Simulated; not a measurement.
# Br2O2Sc2, B3LYP: a self-consistent calculation at fixed positions

Program: an electronic-structure code (development build), plane waves with its own PAW datasets. The cell is strained, with displaced atoms. It was generated, and needn't be a real material.

## Input

Lengths are in Å, energies in eV and positions fractional. Keys for the starting density, mixing and convergence are left out.

```yaml
crystal:
  lattice:
    - [3.472592, -0.007378, 0.047998]
    - [-0.008217, 3.818756, -0.088821]
    - [0.117613, -0.195419, 8.704463]
  atoms:
    - { symbol: Br, position: [0.214408, 0.230678, 0.166818] }
    - { symbol: Br, position: [0.740874, 0.754356, 0.83812] }
    - { symbol: O, position: [0.72982, 0.725028, 0.47393] }
    - { symbol: O, position: [0.235853, 0.210264, 0.526909] }
    - { symbol: Sc, position: [0.742156, 0.269667, 0.382454] }
    - { symbol: Sc, position: [0.25693, 0.731366, 0.595193] }
kpoints:
  mp_grid: { grid: [4, 3, 1], shift: [0, 0, 0] }
magnetization:
  spin_polarized: false
scf:
  occupations: { method: fermi_dirac }
hamiltonian:
  pseudopotentials: { kind: paw }
  xc: b3lyp
basis:
  ecutwfc: 420
```

## Result

The hybrid ran on the mesh above. Its free energy and density were then corrected to a 5×5×2 mesh, by adding the change that a BLYP run showed between the two meshes.

- Free energy: -11021.9903 eV per cell, -1836.9984 eV per atom (its zero depends on the PAW datasets)
- Valence electrons: 48
- k-points at the start of the run: 7
- Spin: not polarised

Electrons near each atom are the smooth valence density's integral over a sphere (radii in Å: Br 1.40, O 0.95, Sc 1.40). The spheres may overlap, only waves up to 11 Å⁻¹ are summed, and the values aren't ionic charges.

| Atom | Electrons |
|---|---|
| Br 1 | 6.21 |
| Br 2 | 6.15 |
| O 3 | 5.90 |
| O 4 | 5.85 |
| Sc 5 | 10.10 |
| Sc 6 | 10.21 |

Long-wave Fourier components of the smooth valence density, as the integral over the cell of the density times exp(-iG·r), in electrons:

| h k l | d, Å | Re | Im |
|---|---|---|---|
| 0 0 1 | 8.695 | -20.6 | -1.09 |
| 0 0 2 | 4.348 | 9.32 | 0.68 |
| 0 1 0 | 3.816 | -0.73 | 0.10 |
| 0 1 -1 | 3.554 | 14.7 | -0.71 |
| 1 0 0 | 3.472 | -0.21 | 0.07 |
| 0 1 1 | 3.437 | -12.0 | -0.40 |
| 1 0 1 | 3.255 | 5.02 | 0.15 |
| 1 0 -1 | 3.194 | -3.20 | 1.31 |
| 0 1 -2 | 2.935 | -4.37 | 2.84 |
| 0 0 3 | 2.898 | -8.39 | 1.41 |
| 0 1 2 | 2.805 | 4.08 | 1.02 |
| 1 0 2 | 2.749 | -18.7 | -2.41 |
| 1 0 -2 | 2.678 | 17.0 | -0.53 |
| 1 -1 0 | 2.572 | 1.45 | -0.46 |

This state isn't known to be the ground state.
